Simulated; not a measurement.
# Cm2As2, r2SCAN +U: a self-consistent calculation at fixed positions

Program: an electronic-structure code (development build), plane waves with its own PAW datasets. The cell is strained, with displaced atoms. It was generated, and needn't be a real material.

## Input

Lengths are in Å, energies in eV and positions fractional. Keys for the starting density, mixing and convergence are left out.

```yaml
crystal:
  lattice:
    - [-2.978002, 5.838001, 2.956538]
    - [2.956776, -0.016369, 2.968049]
    - [2.960054, 2.91985, -0.019647]
  atoms:
    - { symbol: Cm, position: [0.298708, 0.807953, 0.48685] }
    - { symbol: Cm, position: [0.748144, 0.240058, 0.433245] }
    - { symbol: As, position: [0.016092, 0.940243, 0.060138] }
    - { symbol: As, position: [0.49592, 0.459458, 0.005464] }
kpoints:
  mp_grid: { grid: [3, 5, 5], shift: [0.0, 0.0, 0.5] }
magnetization:
  spin_polarized: false
scf:
  occupations: { method: fermi_dirac, width: 0.0196 }
hamiltonian:
  pseudopotentials: { kind: paw }
  xc: r2scan
  hubbard:
    projectors: all-electron-ortho-atomic
    sites: [{ species: Cm, l: f, u_eff: 3.66 }]
basis:
  ecutwfc: 500
```

## Result

- Free energy: -42119.3532 eV per cell, -10529.8383 eV per atom (its zero depends on the PAW datasets)
- Energy extrapolated to zero smearing: -42119.3510 eV per cell
- Valence electrons: 66
- k-points at the start of the run: 38
- Spin: not polarised

Electrons near each atom are the smooth valence density's integral over a sphere (radii in Å: Cm 1.40, As 1.40). The spheres may overlap, only waves up to 11 Å⁻¹ are summed, and the values aren't ionic charges.

| Atom | Electrons |
|---|---|
| Cm 1 | 15.61 |
| Cm 2 | 15.53 |
| As 3 | 14.13 |
| As 4 | 14.49 |

Eigenvalues of the Hubbard occupation matrices (for one spin):

- Cm 1 5f: 0.01 0.01 0.01 0.86 0.93 0.96 0.99
- Cm 2 5f: 0.01 0.01 0.01 0.90 0.94 0.96 0.99

Long-wave Fourier components of the smooth valence density, as its integral over the cell times exp(-iG·r), in electrons:

| h k l | d, Å | Re | Im |
|---|---|---|---|
| 1 0 0 | 6.818 | -4.95 | -1.04 |
| 0 1 0 | 3.586 | 4.29 | 0.53 |
| 0 1 1 | 3.561 | -8.16 | -3.35 |
| 1 0 1 | 3.543 | 5.90 | -4.35 |
| 0 0 1 | 3.423 | 0.34 | -9.83 |
| 1 -1 0 | 3.418 | -1.30 | -7.65 |
| 2 0 0 | 3.409 | 1.92 | 4.39 |
| 1 1 1 | 3.393 | 2.95 | 2.42 |
| 1 1 0 | 2.975 | 36.4 | 0.35 |
| 1 -1 -1 | 2.964 | 37.9 | -7.48 |
| 2 0 1 | 2.923 | 34.9 | -6.01 |
| 1 0 -1 | 2.731 | -0.55 | 2.02 |
| 2 -1 0 | 2.708 | 0.40 | -3.45 |
| 2 1 1 | 2.693 | 11.0 | -6.55 |

This state isn't known to be the ground state.
